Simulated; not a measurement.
# Li6S8P2, r2SCAN: a self-consistent calculation at fixed positions

Program: an electronic-structure code (development build), plane waves with its own PAW datasets. The cell is a known structure type with other elements put in, at an estimated volume. It was generated, and needn't be a real material.

## Input

Lengths are in Å, energies in eV and positions fractional. Keys for the starting density, mixing and convergence are left out.

```yaml
crystal:
  lattice:
    - [7.286588, 0.0, 0.0]
    - [0.0, 6.537257, 0.0]
    - [0.0, 0.0, 6.198413]
  atoms:
    - { symbol: Li, position: [0.5, 0.6452, 0.3811] }
    - { symbol: Li, position: [0.0, 0.3548, 0.8811] }
    - { symbol: Li, position: [0.77154, 0.20168, 0.43117] }
    - { symbol: Li, position: [0.72846, 0.79832, 0.93117] }
    - { symbol: Li, position: [0.22846, 0.20168, 0.43117] }
    - { symbol: Li, position: [0.27154, 0.79832, 0.93117] }
    - { symbol: S, position: [0.7809, 0.8416, 0.3091] }
    - { symbol: S, position: [0.7191, 0.1584, 0.8091] }
    - { symbol: S, position: [0.2191, 0.8416, 0.3091] }
    - { symbol: S, position: [0.2809, 0.1584, 0.8091] }
    - { symbol: S, position: [0.0, 0.6922, 0.7205] }
    - { symbol: S, position: [0.5, 0.3078, 0.2205] }
    - { symbol: S, position: [0.0, 0.421, 0.2782] }
    - { symbol: S, position: [0.5, 0.579, 0.7782] }
    - { symbol: P, position: [0.0, 0.6953, 0.4049] }
    - { symbol: P, position: [0.5, 0.3047, 0.9049] }
kpoints:
  mp_grid: { grid: [3, 3, 3], shift: [0.5, 0.5, 0.5] }
magnetization:
  spin_polarized: false
scf:
  occupations: { method: fermi_dirac, width: 0.1183 }
  lower_state_search: "off"
hamiltonian:
  pseudopotentials: { kind: paw }
  xc: r2scan
basis:
  ecutwfc: 500
```

## Result

- Free energy: -10011.8470 eV per cell, -625.7404 eV per atom (its zero depends on the PAW datasets)
- Energy extrapolated to zero smearing: -10011.8470 eV per cell
- Valence electrons: 76
- k-points at the start of the run: 8
- Spin: not polarised

Electrons near each atom are the smooth valence density's integral over a sphere (radii in Å: Li 1.40, S 1.32, P 1.39). The spheres may overlap, only waves up to 11 Å⁻¹ are summed, and the values aren't ionic charges.

| Atom | Electrons |
|---|---|
| Li 1 | 2.79 |
| Li 2 | 2.79 |
| Li 3 | 2.86 |
| Li 4 | 2.86 |
| Li 5 | 2.86 |
| Li 6 | 2.86 |
| S 7 | 5.65 |
| S 8 | 5.65 |
| S 9 | 5.65 |
| S 10 | 5.65 |
| S 11 | 5.64 |
| S 12 | 5.64 |
| S 13 | 5.65 |
| S 14 | 5.65 |
| P 15 | 6.18 |
| P 16 | 6.18 |

Long-wave Fourier components of the smooth valence density, as its integral over the cell times exp(-iG·r), in electrons:

| h k l | d, Å | Re | Im |
|---|---|---|---|
| 0 1 0 | 6.537 | -4.23 | 0.00 |
| 1 1 0 | 4.866 | 0.00 | 8.21 |
| 1 -1 0 | 4.866 | 0.00 | -8.21 |
| 1 0 1 | 4.721 | -7.27 | -4.10 |
| 1 0 -1 | 4.721 | -7.27 | 4.10 |
| 0 1 1 | 4.498 | 3.37 | -5.42 |
| 0 1 -1 | 4.498 | -3.37 | -5.42 |
| 1 1 1 | 3.828 | 0.35 | 1.32 |
| 1 1 -1 | 3.828 | 0.35 | -1.32 |
| 1 -1 1 | 3.828 | 0.35 | 1.32 |
| 1 -1 -1 | 3.828 | 0.35 | -1.32 |
| 2 0 0 | 3.643 | 1.42 | 0.00 |
| 0 2 0 | 3.269 | -16.4 | 0.00 |
| 2 1 0 | 3.182 | -18.9 | 0.00 |

This state isn't known to be the ground state.
